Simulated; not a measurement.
# Na2Be2H6, r2SCAN: a self-consistent calculation at fixed positions

Program: an electronic-structure code (development build), plane waves with its own PAW datasets. The cell is disordered. It was generated, and needn't be a real material.

## Input

Lengths are in Å, energies in eV and positions fractional. Keys for the starting density, mixing and convergence are left out.

```yaml
crystal:
  lattice:
    - [3.930606, -0.220698, 0.454928]
    - [1.009547, 4.453298, 0.019571]
    - [0.471384, -0.039506, 4.157114]
  atoms:
    - { symbol: Na, position: [0.911791, 0.709858, 0.509053] }
    - { symbol: Na, position: [0.415555, 0.043499, 0.162443] }
    - { symbol: Be, position: [0.858782, 0.224184, 0.752627] }
    - { symbol: Be, position: [0.831089, 0.269513, 0.289878] }
    - { symbol: H, position: [0.344387, 0.78333, 0.817341] }
    - { symbol: H, position: [0.071183, 0.925053, 0.843091] }
    - { symbol: H, position: [0.124246, 0.34186, 0.921757] }
    - { symbol: H, position: [0.549276, 0.075998, 0.633888] }
    - { symbol: H, position: [0.370833, 0.621252, 0.10434] }
    - { symbol: H, position: [0.420167, 0.481942, 0.479471] }
kpoints:
  mp_grid: { grid: [5, 4, 5], shift: [0.0, 0.5, 0.5] }
magnetization:
  spin_polarized: false
scf:
  occupations: { method: fermi_dirac }
  lower_state_search: "off"
hamiltonian:
  pseudopotentials: { kind: paw }
  xc: r2scan
basis:
  ecutwfc: 500
```

## Result

- Free energy: -3252.3981 eV per cell, -325.2398 eV per atom (its zero depends on the PAW datasets)
- Energy extrapolated to zero smearing: -3252.3810 eV per cell
- Valence electrons: 28
- k-points at the start of the run: 50
- Spin: not polarised

Electrons near each atom are the smooth valence density's integral over a sphere (radii in Å: Na 1.40, Be 1.31, H 0.66). The spheres may overlap, only waves up to 11 Å⁻¹ are summed, and the values aren't ionic charges.

| Atom | Electrons |
|---|---|
| Na 1 | 8.67 |
| Na 2 | 8.76 |
| Be 3 | 2.29 |
| Be 4 | 2.03 |
| H 5 | 0.58 |
| H 6 | 0.69 |
| H 7 | 0.65 |
| H 8 | 0.66 |
| H 9 | 0.59 |
| H 10 | 0.60 |

Long-wave Fourier components of the smooth valence density, as its integral over the cell times exp(-iG·r), in electrons:

| h k l | d, Å | Re | Im |
|---|---|---|---|
| 0 1 0 | 4.503 | 5.26 | 3.51 |
| 0 0 1 | 4.075 | -3.08 | -3.98 |
| 1 0 0 | 3.807 | -0.10 | -0.58 |
| 1 1 0 | 3.178 | -9.03 | 2.53 |
| 1 0 1 | 3.161 | -10.3 | -0.81 |
| 0 1 -1 | 3.049 | 6.98 | -2.52 |
| 0 1 1 | 2.994 | 3.06 | -10.5 |
| 1 1 1 | 2.752 | -0.02 | -1.23 |
| 1 -1 0 | 2.696 | -3.17 | -8.79 |
| 1 0 -1 | 2.513 | -4.44 | -11.0 |
| 1 -1 1 | 2.449 | -7.14 | 7.23 |
| 1 1 -1 | 2.316 | 2.86 | -10.0 |
| 0 2 0 | 2.251 | 0.07 | -5.60 |
| 1 2 0 | 2.095 | -8.25 | -3.42 |

This state isn't known to be the ground state.
